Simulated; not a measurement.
# La2S2F2P, a composed functional +U: a self-consistent calculation at fixed positions

Program: an electronic-structure code (development build), plane waves with its own PAW datasets. The cell is a crystal's, with a point defect. It was generated, and needn't be a real material.

## Input

Lengths are in Å, energies in eV and positions fractional. Keys for the starting density, mixing and convergence are left out.

```yaml
crystal:
  lattice:
    - [4.288056, -0.008504, 0.005852]
    - [-0.008504, 4.293035, 0.007679]
    - [0.010137, 0.0133, 7.415122]
  atoms:
    - { symbol: La, position: [0.239687, 0.249272, 0.22717] }
    - { symbol: La, position: [0.749364, 0.74946, 0.762137] }
    - { symbol: S, position: [0.245217, 0.246752, 0.65173] }
    - { symbol: S, position: [0.75112, 0.761704, 0.34814] }
    - { symbol: F, position: [0.752545, 0.252996, 0.996724] }
    - { symbol: F, position: [0.254574, 0.741891, 0.997624] }
    - { symbol: P, position: [0.199738, 0.704931, 0.501622] }
kpoints:
  mp_grid: { grid: [4, 4, 3], shift: [0.0, 0.5, 0.0] }
magnetization:
  spin_polarized: false
scf:
  occupations: { method: fermi_dirac }
  lower_state_search: "off"
hamiltonian:
  pseudopotentials: { kind: paw }
  xc: { exchange: pbe, correlation: pbe }
  hubbard:
    projectors: all-electron-ortho-atomic
    sites: [{ species: La, l: d, u_eff: 7.63 }]
basis:
  ecutwfc: 420
```

## Result

- Free energy: -16676.8122 eV per cell, -2382.4017 eV per atom (its zero depends on the PAW datasets)
- Energy extrapolated to zero smearing: -16676.7511 eV per cell
- Valence electrons: 53
- k-points at the start of the run: 24
- Spin: not polarised

Electrons near each atom are the smooth valence density's integral over a sphere (radii in Å: La 1.40, S 1.32, F 0.96, P 1.39). The spheres may overlap, only waves up to 11 Å⁻¹ are summed, and the values aren't ionic charges.

| Atom | Electrons |
|---|---|
| La 1 | 8.07 |
| La 2 | 8.10 |
| S 3 | 5.52 |
| S 4 | 5.52 |
| F 5 | 6.72 |
| F 6 | 6.72 |
| P 7 | 4.98 |

Eigenvalues of the Hubbard occupation matrices (for one spin):

- La 1 5d: 0.07 0.09 0.09 0.12 0.17
- La 2 5d: 0.07 0.09 0.10 0.12 0.18

Long-wave Fourier components of the smooth valence density, as its integral over the cell times exp(-iG·r), in electrons:

| h k l | d, Å | Re | Im |
|---|---|---|---|
| 0 0 1 | 7.415 | 5.02 | 0.36 |
| 0 1 0 | 4.293 | -0.94 | 3.07 |
| 1 0 0 | 4.288 | 1.46 | -3.03 |
| 0 1 1 | 3.721 | -4.73 | -3.12 |
| 1 0 1 | 3.716 | -5.77 | 1.91 |
| 0 1 -1 | 3.709 | 4.93 | -2.72 |
| 1 0 -1 | 3.708 | 3.90 | 2.44 |
| 0 0 2 | 3.708 | 1.77 | -0.34 |
| 1 -1 0 | 3.040 | 0.71 | 0.84 |
| 1 1 0 | 3.028 | -1.01 | 0.84 |
| 1 -1 -1 | 2.813 | -11.5 | 0.56 |
| 1 -1 1 | 2.812 | -10.7 | 0.22 |
| 0 1 2 | 2.811 | -6.70 | 1.35 |
| 1 0 2 | 2.808 | -5.92 | -1.73 |

This state isn't known to be the ground state.
